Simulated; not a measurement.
# H4K2N2, PBE: a self-consistent calculation at fixed positions

Program: an electronic-structure code (development build), plane waves with its own PAW datasets. The cell is strained, with displaced atoms. It was generated, and needn't be a real material.

## Input

Lengths are in Å, energies in eV and positions fractional. Keys for the starting density, mixing and convergence are left out.

```yaml
crystal:
  lattice:
    - [4.571436, 0.047062, 0.049885]
    - [0.040063, 4.090276, -0.023925]
    - [-0.559527, -0.044395, 6.135999]
  atoms:
    - { symbol: H, position: [0.304562, 0.049477, 0.891971] }
    - { symbol: H, position: [0.714959, 0.530239, 0.117516] }
    - { symbol: H, position: [0.732872, 0.937681, 0.135149] }
    - { symbol: H, position: [0.293123, 0.456148, 0.878815] }
    - { symbol: K, position: [0.239942, 0.266147, 0.288569] }
    - { symbol: K, position: [0.739839, 0.758172, 0.697279] }
    - { symbol: "N", position: [0.291397, 0.231768, 0.768108] }
    - { symbol: "N", position: [0.698073, 0.780529, 0.238168] }
kpoints:
  mp_grid: { grid: [4, 5, 3], shift: [0.0, 0.5, 0.5] }
magnetization:
  spin_polarized: false
scf:
  occupations: { method: fermi_dirac }
  lower_state_search: "off"
hamiltonian:
  pseudopotentials: { kind: paw }
  xc: pbe
basis:
  ecutwfc: 420
```

## Result

- Free energy: -3908.6383 eV per cell, -488.5798 eV per atom (its zero depends on the PAW datasets)
- Energy extrapolated to zero smearing: -3908.6383 eV per cell
- Valence electrons: 32
- k-points at the start of the run: 31
- Spin: not polarised

Electrons near each atom are the smooth valence density's integral over a sphere (radii in Å: H 0.66, K 1.40, N 1.02). The spheres may overlap, only waves up to 11 Å⁻¹ are summed, and the values aren't ionic charges.

| Atom | Electrons |
|---|---|
| H 1 | 0.89 |
| H 2 | 0.67 |
| H 3 | 1.15 |
| H 4 | 0.80 |
| K 5 | 7.84 |
| K 6 | 7.84 |
| N 7 | 5.00 |
| N 8 | 5.05 |

Long-wave Fourier components of the smooth valence density, as its integral over the cell times exp(-iG·r), in electrons:

| h k l | d, Å | Re | Im |
|---|---|---|---|
| 0 0 1 | 6.141 | -0.94 | -0.28 |
| 1 0 0 | 4.556 | -3.28 | -0.03 |
| 0 1 0 | 4.089 | 0.95 | -0.03 |
| 1 0 -1 | 3.808 | 1.28 | -0.15 |
| 1 0 1 | 3.527 | -2.51 | -1.24 |
| 0 1 -1 | 3.423 | 2.42 | -1.16 |
| 0 1 1 | 3.385 | -2.27 | -0.20 |
| 1 1 0 | 3.072 | -18.2 | 0.19 |
| 0 0 2 | 3.071 | -15.7 | -0.49 |
| 1 -1 0 | 3.015 | 17.2 | 1.81 |
| 1 1 -1 | 2.820 | 2.52 | -0.19 |
| 1 -1 -1 | 2.755 | -4.77 | -0.49 |
| 1 1 1 | 2.681 | 0.85 | 0.10 |
| 1 -1 1 | 2.661 | 1.38 | -0.41 |

This state isn't known to be the ground state.
